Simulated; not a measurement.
# O6WBa2Ni, r2SCAN +U: a self-consistent calculation at fixed positions

Program: an electronic-structure code (development build), plane waves with its own PAW datasets. The cell is a slab in vacuum. It was generated, and needn't be a real material.

## Input

Lengths are in Å, energies in eV and positions fractional. Keys for the starting density, mixing and convergence are left out.

```yaml
crystal:
  lattice:
    - [5.832767, 0.0, 0.0]
    - [2.922572, -5.030701, 0.0]
    - [0.0, 0.0, 20.73174075]
  atoms:
    - { symbol: O, position: [0.801859, 0.267377, 0.41363231] }
    - { symbol: O, position: [0.445967, 0.447943, 0.53674883] }
    - { symbol: O, position: [0.445456, 0.992494, 0.53646806] }
    - { symbol: O, position: [0.821877, 0.805003, 0.41418328] }
    - { symbol: O, position: [0.263563, 0.807311, 0.40999934] }
    - { symbol: O, position: [0.998445, 0.450474, 0.53513662] }
    - { symbol: W, position: [0.298097, 0.303694, 0.59000066] }
    - { symbol: Ba, position: [0.297609, 0.302626, 0.41861706] }
    - { symbol: Ba, position: [0.962783, 0.960785, 0.53335106] }
    - { symbol: Ni, position: [0.633076, 0.621579, 0.47846261] }
kpoints:
  mp_grid: { grid: [4, 4, 1], shift: [0.5, 0.5, 0.0] }
magnetization:
  spin_polarized: false
scf:
  occupations: { method: fermi_dirac }
  lower_state_search: "off"
hamiltonian:
  pseudopotentials: { kind: paw }
  xc: r2scan
  hubbard:
    projectors: all-electron-ortho-atomic
    sites: [{ species: Ni, l: d, u_eff: 5.11 }]
efield:
  axis: 3
  dipole_correction: true
basis:
  ecutwfc: 500
```

## Result

- Free energy: -31573.8866 eV per cell, -3157.3887 eV per atom (its zero depends on the PAW datasets)
- Energy extrapolated to zero smearing: -31573.7338 eV per cell
- Valence electrons: 88
- k-points at the start of the run: 8
- Spin: not polarised

Electrons near each atom are the smooth valence density's integral over a sphere (radii in Å: O 0.95, W 1.40, Ba 1.40, Ni 1.38). The spheres may overlap, only waves up to 11 Å⁻¹ are summed, and the values aren't ionic charges.

| Atom | Electrons |
|---|---|
| O 1 | 5.36 |
| O 2 | 5.70 |
| O 3 | 5.65 |
| O 4 | 5.34 |
| O 5 | 5.33 |
| O 6 | 5.67 |
| W 7 | 12.83 |
| Ba 8 | 7.32 |
| Ba 9 | 7.34 |
| Ni 10 | 17.15 |

Eigenvalues of the Hubbard occupation matrices (for one spin):

- Ni 10 3d: 0.55 0.79 0.99 0.99 0.99

Long-wave Fourier components of the smooth valence density, as its integral over the cell times exp(-iG·r), in electrons:

| h k l | d, Å | Re | Im |
|---|---|---|---|
| 0 0 1 | 20.732 | -80.0 | -3.21 |
| 0 0 2 | 10.366 | 59.0 | 5.18 |
| 0 0 3 | 6.911 | -32.6 | -4.78 |
| 0 0 4 | 5.183 | 8.90 | 1.66 |
| 1 1 0 | 5.049 | -8.33 | -4.14 |
| 1 0 0 | 5.043 | -10.7 | -1.76 |
| 0 1 0 | 5.031 | -12.7 | -1.67 |
| 1 1 1 | 4.905 | 2.44 | -0.05 |
| 1 1 -1 | 4.905 | 11.9 | 11.0 |
| 1 0 1 | 4.901 | 17.3 | -1.26 |
| 1 0 -1 | 4.901 | 3.39 | 1.12 |
| 0 1 1 | 4.889 | 19.2 | -0.89 |
| 0 1 -1 | 4.889 | 5.25 | 0.98 |
| 1 1 2 | 4.539 | 4.04 | 0.20 |

This state isn't known to be the ground state.
